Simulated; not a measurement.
# Cu3S3, a composed functional: a self-consistent calculation at fixed positions

Program: an electronic-structure code (development build), plane waves with its own PAW datasets. The cell is a known structure type with other elements put in, at an estimated volume. It was generated, and needn't be a real material.

## Input

Lengths are in Å, energies in eV and positions fractional. Keys for the starting density, mixing and convergence are left out.

```yaml
crystal:
  lattice:
    - [4.968284, 2.868439, 1.083733]
    - [-4.968284, 2.868439, 1.083733]
    - [0.0, -5.736878, 1.083733]
  atoms:
    - { symbol: Cu, position: [0.38771, 0.65096, 0.38771], spin: 1.0 }
    - { symbol: Cu, position: [0.38771, 0.38771, 0.65096], spin: -1.0 }
    - { symbol: Cu, position: [0.65096, 0.38771, 0.38771], spin: 1.0 }
    - { symbol: S, position: [0.11224, 0.77552, 0.11224] }
    - { symbol: S, position: [0.11224, 0.11224, 0.77552] }
    - { symbol: S, position: [0.77552, 0.11224, 0.11224] }
kpoints:
  mp_grid: { grid: [6, 6, 6], shift: [0, 0, 0] }
magnetization:
  spin_polarized: true
scf:
  occupations: { method: fermi_dirac }
hamiltonian:
  pseudopotentials: { kind: paw }
  xc:
    exchange: pbe
    correlation: pbe
    exx: { coeff: 0.381, omega: 0.156 }
basis:
  ecutwfc: 420
```

## Result

- Free energy: -22579.8050 eV per cell, -3763.3008 eV per atom (its zero depends on the PAW datasets)
- Energy extrapolated to zero smearing: -22579.7892 eV per cell
- Valence electrons: 75
- k-points at the start of the run: 68
- Spin: collinear
- Total spin moment of the cell: about 2.4 μB

Electrons near each atom are the smooth valence density's integral over a sphere (radii in Å: Cu 1.40, S 1.32). The spheres may overlap, only waves up to 11 Å⁻¹ are summed, and the values aren't ionic charges. The spin moments are the program's own, from other spheres that don't overlap.

| Atom | Electrons | Spin moment, μB |
|---|---|---|
| Cu 1 | 18.77 | 0.45 |
| Cu 2 | 18.77 | 0.45 |
| Cu 3 | 18.77 | 0.45 |
| S 4 | 5.43 | 0.28 |
| S 5 | 5.43 | 0.28 |
| S 6 | 5.43 | 0.28 |

Long-wave Fourier components of the smooth valence density, as the integral over the cell of the density times exp(-iG·r), in electrons:

| h k l | d, Å | Re | Im |
|---|---|---|---|
| 1 -1 0 | 4.968 | 14.0 | 0.00 |
| 0 1 -1 | 4.968 | 14.0 | 0.00 |
| 1 0 -1 | 4.968 | 14.0 | 0.00 |
| 0 1 0 | 3.041 | -26.3 | -7.96 |
| 1 0 0 | 3.041 | -26.3 | -7.96 |
| 0 0 1 | 3.041 | -26.3 | -7.96 |
| 1 -2 1 | 2.868 | -20.0 | -24.5 |
| 2 -1 -1 | 2.868 | -20.0 | 24.5 |
| 1 1 -2 | 2.868 | -20.0 | -24.5 |
| 1 -1 1 | 2.594 | -7.46 | 15.7 |
| 1 -1 -1 | 2.594 | -7.46 | -15.7 |
| 1 1 -1 | 2.594 | -7.46 | 15.7 |
| 2 -2 0 | 2.484 | -12.7 | 0.00 |
| 0 2 -2 | 2.484 | -12.7 | 0.00 |

This state isn't known to be the ground state.
